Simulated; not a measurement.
# Zn2W2O8, r2SCAN: a self-consistent calculation at fixed positions

Program: an electronic-structure code (development build), plane waves with its own PAW datasets. The cell matches entry 1567216 of the Crystallography Open Database, at 1.000 times its volume per atom.

## Input

Lengths are in Å, energies in eV and positions fractional. Keys for the starting density, mixing and convergence are left out.

```yaml
crystal:
  lattice:
    - [4.69482, 0.0, 0.0]
    - [0.0, 5.72249, 0.0]
    - [-0.05441, 0.0, 4.92855]
  atoms:
    - { symbol: Zn, position: [0.5, 0.68733, 0.25] }
    - { symbol: Zn, position: [0.5, 0.31267, 0.75] }
    - { symbol: W, position: [0.0, 0.18063, 0.25] }
    - { symbol: W, position: [0.0, 0.81937, 0.75] }
    - { symbol: O, position: [0.24389, 0.35643, 0.38851] }
    - { symbol: O, position: [0.75611, 0.35643, 0.11149] }
    - { symbol: O, position: [0.75611, 0.64357, 0.61149] }
    - { symbol: O, position: [0.24389, 0.64357, 0.88851] }
    - { symbol: O, position: [0.1995, 0.89387, 0.47628] }
    - { symbol: O, position: [0.8005, 0.89387, 0.02372] }
    - { symbol: O, position: [0.8005, 0.10613, 0.52372] }
    - { symbol: O, position: [0.1995, 0.10613, 0.97628] }
kpoints:
  mp_grid: { grid: [4, 3, 4], shift: [0.5, 0.0, 0.0] }
magnetization:
  spin_polarized: false
scf:
  occupations: { method: fermi_dirac, width: 0.015 }
  lower_state_search: "off"
hamiltonian:
  pseudopotentials: { kind: paw }
  xc: r2scan
basis:
  ecutwfc: 500
```

## Result

- Free energy: -31994.0421 eV per cell, -2666.1702 eV per atom (its zero depends on the PAW datasets)
- Energy extrapolated to zero smearing: -31994.0421 eV per cell
- Valence electrons: 100
- k-points at the start of the run: 16
- Spin: not polarised

Electrons near each atom are the smooth valence density's integral over a sphere (radii in Å: Zn 1.40, W 1.40, O 0.95). The spheres may overlap, only waves up to 11 Å⁻¹ are summed, and the values aren't ionic charges.

| Atom | Electrons |
|---|---|
| Zn 1 | 11.01 |
| Zn 2 | 11.01 |
| W 3 | 15.51 |
| W 4 | 15.51 |
| O 5 | 5.96 |
| O 6 | 5.96 |
| O 7 | 5.96 |
| O 8 | 5.96 |
| O 9 | 6.01 |
| O 10 | 6.01 |
| O 11 | 6.01 |
| O 12 | 6.01 |

Long-wave Fourier components of the smooth valence density, as its integral over the cell times exp(-iG·r), in electrons:

| h k l | d, Å | Re | Im |
|---|---|---|---|
| 0 1 0 | 5.723 | 5.11 | 0.00 |
| 1 0 0 | 4.694 | 7.93 | 0.00 |
| 0 1 1 | 3.734 | -7.20 | 0.00 |
| 0 1 -1 | 3.734 | 7.20 | 0.00 |
| 1 1 0 | 3.630 | 18.5 | 0.00 |
| 1 -1 0 | 3.630 | 18.5 | 0.00 |
| 1 1 -1 | 2.934 | 28.0 | 0.00 |
| 1 -1 -1 | 2.934 | -28.0 | 0.00 |
| 1 1 1 | 2.911 | -27.3 | 0.00 |
| 1 -1 1 | 2.911 | 27.3 | 0.00 |
| 0 2 0 | 2.861 | -20.4 | 0.00 |
| 0 2 1 | 2.474 | -7.37 | 0.00 |
| 0 2 -1 | 2.474 | 7.37 | 0.00 |
| 0 0 2 | 2.464 | -8.63 | 0.00 |

This state isn't known to be the ground state.
